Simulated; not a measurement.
# Cu2As2Mn2, a composed functional +U: a self-consistent calculation at fixed positions

Program: an electronic-structure code (development build), plane waves with its own PAW datasets. The cell is a known structure type with other elements put in, at an estimated volume. It was generated, and needn't be a real material.

## Input

Lengths are in Å, energies in eV and positions fractional. Keys for the starting density, mixing and convergence are left out.

```yaml
crystal:
  lattice:
    - [3.90887769, 0.0, 0.0]
    - [0.0, 3.90887769, 0.0]
    - [0.0, 0.0, 6.15591416]
  atoms:
    - { symbol: Cu, position: [0.0, 0.0, 0.0] }
    - { symbol: Cu, position: [0.5, 0.5, 0.0] }
    - { symbol: As, position: [0.5, 0.0, 0.665] }
    - { symbol: As, position: [0.0, 0.5, 0.335] }
    - { symbol: Mn, position: [0.5, 0.0, 0.25] }
    - { symbol: Mn, position: [0.0, 0.5, 0.75] }
kpoints:
  mp_grid: { grid: [5, 5, 3], shift: [0.5, 0.5, 0.0] }
magnetization:
  spin_polarized: false
scf:
  occupations: { method: fermi_dirac, width: 0.0857 }
  lower_state_search: "off"
hamiltonian:
  pseudopotentials: { kind: paw }
  xc:
    exchange: { pbe: { weight: 1.0, kappa: 1.059, mu: 0.1224 } }
    correlation: pbe
  hubbard:
    projectors: all-electron-ortho-atomic
    sites:
      - { species: Cu, l: d, u: 2.13, j: 0.62 }
      - { species: Mn, l: d, u: 6.14, j: 0.69 }
basis:
  ecutwfc: 420
```

## Result

- Free energy: -30498.8022 eV per cell, -5083.1337 eV per atom (its zero depends on the PAW datasets)
- Energy extrapolated to zero smearing: -30498.7550 eV per cell
- Valence electrons: 98
- k-points at the start of the run: 12
- Spin: not polarised

Electrons near each atom are the smooth valence density's integral over a sphere (radii in Å: Cu 1.40, As 1.40, Mn 1.40). The spheres may overlap, only waves up to 11 Å⁻¹ are summed, and the values aren't ionic charges.

| Atom | Electrons |
|---|---|
| Cu 1 | 18.72 |
| Cu 2 | 18.72 |
| As 3 | 13.88 |
| As 4 | 13.88 |
| Mn 5 | 14.42 |
| Mn 6 | 14.42 |

Eigenvalues of the Hubbard occupation matrices (for one spin):

- Cu 1 3d: 0.96 0.96 0.98 0.98 0.99
- Cu 2 3d: 0.96 0.96 0.98 0.98 0.99
- Mn 5 3d: 0.09 0.10 0.92 0.92 0.93
- Mn 6 3d: 0.09 0.10 0.92 0.92 0.93

Long-wave Fourier components of the smooth valence density, as its integral over the cell times exp(-iG·r), in electrons:

| h k l | d, Å | Re | Im |
|---|---|---|---|
| 0 0 1 | 6.156 | 21.7 | 0.00 |
| 0 1 1 | 3.300 | 0.00 | -3.73 |
| 0 1 -1 | 3.300 | 0.00 | 3.73 |
| 1 0 1 | 3.300 | 0.00 | 3.73 |
| 1 0 -1 | 3.300 | 0.00 | -3.73 |
| 0 0 2 | 3.078 | -1.43 | 0.00 |
| 1 1 0 | 2.764 | -10.5 | 0.00 |
| 1 -1 0 | 2.764 | -10.5 | 0.00 |
| 1 1 1 | 2.522 | 35.5 | 0.00 |
| 1 1 -1 | 2.522 | 35.5 | 0.00 |
| 1 -1 1 | 2.522 | 35.5 | 0.00 |
| 1 -1 -1 | 2.522 | 35.5 | 0.00 |
| 0 1 2 | 2.418 | 0.00 | -14.9 |
| 0 1 -2 | 2.418 | 0.00 | 14.9 |

This state isn't known to be the ground state.
